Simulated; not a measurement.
# KCl, a composed functional: a self-consistent calculation at fixed positions

Program: an electronic-structure code (development build), plane waves with its own PAW datasets. The cell is a known structure type with other elements put in, at an estimated volume, with no exact symmetry. It was generated, and needn't be a real material.

## Input

Lengths are in Å, energies in eV and positions fractional. Keys for the starting density, mixing and convergence are left out.

```yaml
crystal:
  lattice:
    - [-0.00562442, 3.15295516, 3.19186326]
    - [3.1464888, 0.02789823, 3.15834061]
    - [3.13915124, 3.11209597, 0.03523478]
  atoms:
    - { symbol: K, position: [0.933854, 0.042274, 0.008761] }
    - { symbol: Cl, position: [0.504689, 0.466177, 0.485919] }
kpoints:
  mp_grid: { grid: [5, 5, 5], shift: [0.0, 0.5, 0.5] }
magnetization:
  spin_polarized: false
scf:
  occupations: { method: fermi_dirac }
  lower_state_search: "off"
hamiltonian:
  pseudopotentials: { kind: paw }
  xc: { exchange: r2scan, correlation: pbesol }
basis:
  ecutwfc: 500
```

## Result

- Free energy: -2636.8058 eV per cell, -1318.4029 eV per atom (its zero depends on the PAW datasets)
- Energy extrapolated to zero smearing: -2636.8058 eV per cell
- Valence electrons: 16
- k-points at the start of the run: 63
- Spin: not polarised

Electrons near each atom are the smooth valence density's integral over a sphere (radii in Å: K 1.40, Cl 1.28). The spheres may overlap, only waves up to 11 Å⁻¹ are summed, and the values aren't ionic charges.

| Atom | Electrons |
|---|---|
| K 1 | 7.85 |
| Cl 2 | 6.27 |

Long-wave Fourier components of the smooth valence density, as its integral over the cell times exp(-iG·r), in electrons:

| h k l | d, Å | Re | Im |
|---|---|---|---|
| 1 0 0 | 3.657 | 0.85 | 2.52 |
| 1 1 1 | 3.648 | 1.49 | -0.66 |
| 0 1 0 | 3.605 | 1.26 | -2.48 |
| 0 0 1 | 3.594 | 1.37 | -0.72 |
| 1 1 0 | 3.157 | 9.03 | 1.49 |
| 0 1 1 | 3.146 | 8.67 | -0.51 |
| 1 0 1 | 3.118 | 8.69 | 2.06 |
| 2 1 1 | 2.243 | 5.02 | 2.22 |
| 1 2 1 | 2.229 | 5.19 | 0.29 |
| 1 0 -1 | 2.228 | 5.06 | 1.38 |
| 1 -1 0 | 2.219 | 4.58 | 1.76 |
| 1 1 2 | 2.210 | 5.25 | 0.80 |
| 0 1 -1 | 2.195 | 5.21 | -0.49 |
| 2 1 0 | 1.913 | 1.18 | 1.28 |

This state isn't known to be the ground state.
